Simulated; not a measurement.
# Y3Ag3Mg3, r2SCAN: a self-consistent calculation at fixed positions

Program: an electronic-structure code (development build), plane waves with its own PAW datasets. The cell is a slab in vacuum. It was generated, and needn't be a real material.

## Input

Lengths are in Å, energies in eV and positions fractional. Keys for the starting density, mixing and convergence are left out.

```yaml
crystal:
  lattice:
    - [4.014845, 0.0, 0.0]
    - [0.003487, 7.430074, 0.0]
    - [0.0, 0.0, 22.05918602]
  atoms:
    - { symbol: "Y", position: [0.460645, 0.727456, 0.43318459] }
    - { symbol: "Y", position: [0.411603, 0.829572, 0.61420415] }
    - { symbol: "Y", position: [0.471382, 0.212643, 0.49327646] }
    - { symbol: Ag, position: [0.928524, 0.434205, 0.41280247] }
    - { symbol: Ag, position: [0.992667, 0.913065, 0.51673467] }
    - { symbol: Ag, position: [0.468176, 0.431149, 0.61019122] }
    - { symbol: Mg, position: [0.973685, 0.549989, 0.53477685] }
    - { symbol: Mg, position: [0.957859, 0.162826, 0.614673] }
    - { symbol: Mg, position: [0.000202, 0.056598, 0.385327] }
kpoints:
  mp_grid: { grid: [5, 3, 1], shift: [0.5, 0.0, 0.0] }
magnetization:
  spin_polarized: false
scf:
  occupations: { method: cold, width: 0.0387 }
  lower_state_search: "off"
hamiltonian:
  pseudopotentials: { kind: paw }
  xc: r2scan
efield:
  axis: 3
  dipole_correction: true
  amplitude: -0.076
basis:
  ecutwfc: 500
```

## Result

- Free energy: -40168.1504 eV per cell, -4463.1278 eV per atom (its zero depends on the PAW datasets)
- Energy extrapolated to zero smearing: -40168.1496 eV per cell
- Valence electrons: 120
- k-points at the start of the run: 8
- Spin: not polarised

Electrons near each atom are the smooth valence density's integral over a sphere (radii in Å: Y 1.40, Ag 1.40, Mg 1.40). The spheres may overlap, only waves up to 11 Å⁻¹ are summed, and the values aren't ionic charges.

| Atom | Electrons |
|---|---|
| Y 1 | 8.76 |
| Y 2 | 8.77 |
| Y 3 | 8.77 |
| Ag 4 | 18.11 |
| Ag 5 | 18.28 |
| Ag 6 | 18.12 |
| Mg 7 | 9.05 |
| Mg 8 | 8.92 |
| Mg 9 | 8.80 |

Long-wave Fourier components of the smooth valence density, as the integral over the cell of the density times exp(-iG·r), in electrons:

| h k l | d, Å | Re | Im |
|---|---|---|---|
| 0 0 1 | 22.059 | -103 | 8.60 |
| 0 0 2 | 11.030 | 59.5 | -11.3 |
| 0 1 0 | 7.430 | -7.17 | -5.27 |
| 0 0 3 | 7.353 | -11.2 | 6.74 |
| 0 1 1 | 7.041 | 5.82 | 1.36 |
| 0 1 -1 | 7.041 | 4.65 | 3.96 |
| 0 1 2 | 6.162 | -0.37 | 4.45 |
| 0 1 -2 | 6.162 | 0.64 | 3.14 |
| 0 0 4 | 5.515 | -21.9 | 1.39 |
| 0 1 3 | 5.226 | -8.28 | -8.22 |
| 0 1 -3 | 5.226 | -7.05 | -13.1 |
| 0 1 4 | 4.428 | 18.0 | 7.60 |
| 0 1 -4 | 4.428 | 12.6 | 21.0 |
| 0 0 5 | 4.412 | 29.9 | -6.96 |

This state isn't known to be the ground state.
